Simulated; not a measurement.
# CoN2Ir2, PBE +U: a self-consistent calculation at fixed positions

Program: an electronic-structure code (development build), plane waves with its own PAW datasets. The cell is a known structure type with other elements put in, at an estimated volume. It was generated, and needn't be a real material.

## Input

Lengths are in Å, energies in eV and positions fractional. Keys for the starting density, mixing and convergence are left out.

```yaml
crystal:
  lattice:
    - [1.554121, 2.691812, 0.0]
    - [-1.554121, 2.691812, 0.0]
    - [0.0, 0.0, 5.351314]
  atoms:
    - { symbol: Co, position: [0.0, 0.0, 0.0], spin: 3.0 }
    - { symbol: "N", position: [0.33333, 0.33334, 0.2759] }
    - { symbol: "N", position: [0.66667, 0.66666, 0.7241] }
    - { symbol: Ir, position: [0.33333, 0.33334, 0.622], spin: 1.0 }
    - { symbol: Ir, position: [0.66667, 0.66666, 0.378], spin: 1.0 }
kpoints:
  mp_grid: { grid: [7, 7, 4], shift: [0.0, 0.0, 0.5] }
magnetization:
  spin_polarized: true
scf:
  occupations: { method: fermi_dirac }
hamiltonian:
  pseudopotentials: { kind: paw }
  xc: pbe
  hubbard:
    projectors: all-electron-ortho-atomic
    sites:
      - { species: Co, l: d, u_eff: 6.45 }
      - { species: Ir, l: d, u_eff: 2.15 }
    double_counting: amf
basis:
  ecutwfc: 420
```

## Result

- Free energy: -29751.2319 eV per cell, -5950.2464 eV per atom (its zero depends on the PAW datasets)
- Energy extrapolated to zero smearing: -29751.1812 eV per cell
- Valence electrons: 61
- k-points at the start of the run: 98 (the crystal's symmetry wasn't imposed)
- Spin: collinear, with every site's spin moment under 0.01 μB

Electrons near each atom are the smooth valence density's integral over a sphere (radii in Å: Co 1.39, N 1.02, Ir 1.40). The spheres may overlap, only waves up to 11 Å⁻¹ are summed, and the values aren't ionic charges.

| Atom | Electrons |
|---|---|
| Co 1 | 16.72 |
| N 2 | 5.70 |
| N 3 | 5.70 |
| Ir 4 | 18.56 |
| Ir 5 | 18.56 |

Long-wave Fourier components of the smooth valence density, as its integral over the cell times exp(-iG·r), in electrons:

| h k l | d, Å | Re | Im |
|---|---|---|---|
| 0 0 1 | 5.351 | -6.51 | 0.00 |
| 0 1 0 | 2.692 | -0.03 | 0.00 |
| 1 0 0 | 2.692 | -0.03 | 0.00 |
| 1 1 0 | 2.692 | -0.03 | 0.00 |
| 0 0 2 | 2.676 | 6.92 | 0.00 |
| 0 1 1 | 2.405 | 21.7 | 0.00 |
| 0 1 -1 | 2.405 | 12.4 | 0.00 |
| 1 0 1 | 2.405 | 21.7 | 0.00 |
| 1 0 -1 | 2.405 | 12.4 | 0.00 |
| 1 1 1 | 2.405 | 12.4 | 0.00 |
| 1 1 -1 | 2.405 | 21.7 | 0.00 |
| 0 1 2 | 1.898 | 2.82 | 0.00 |
| 0 1 -2 | 1.898 | 18.7 | 0.00 |
| 1 0 2 | 1.898 | 2.82 | 0.00 |

This state isn't known to be the ground state.
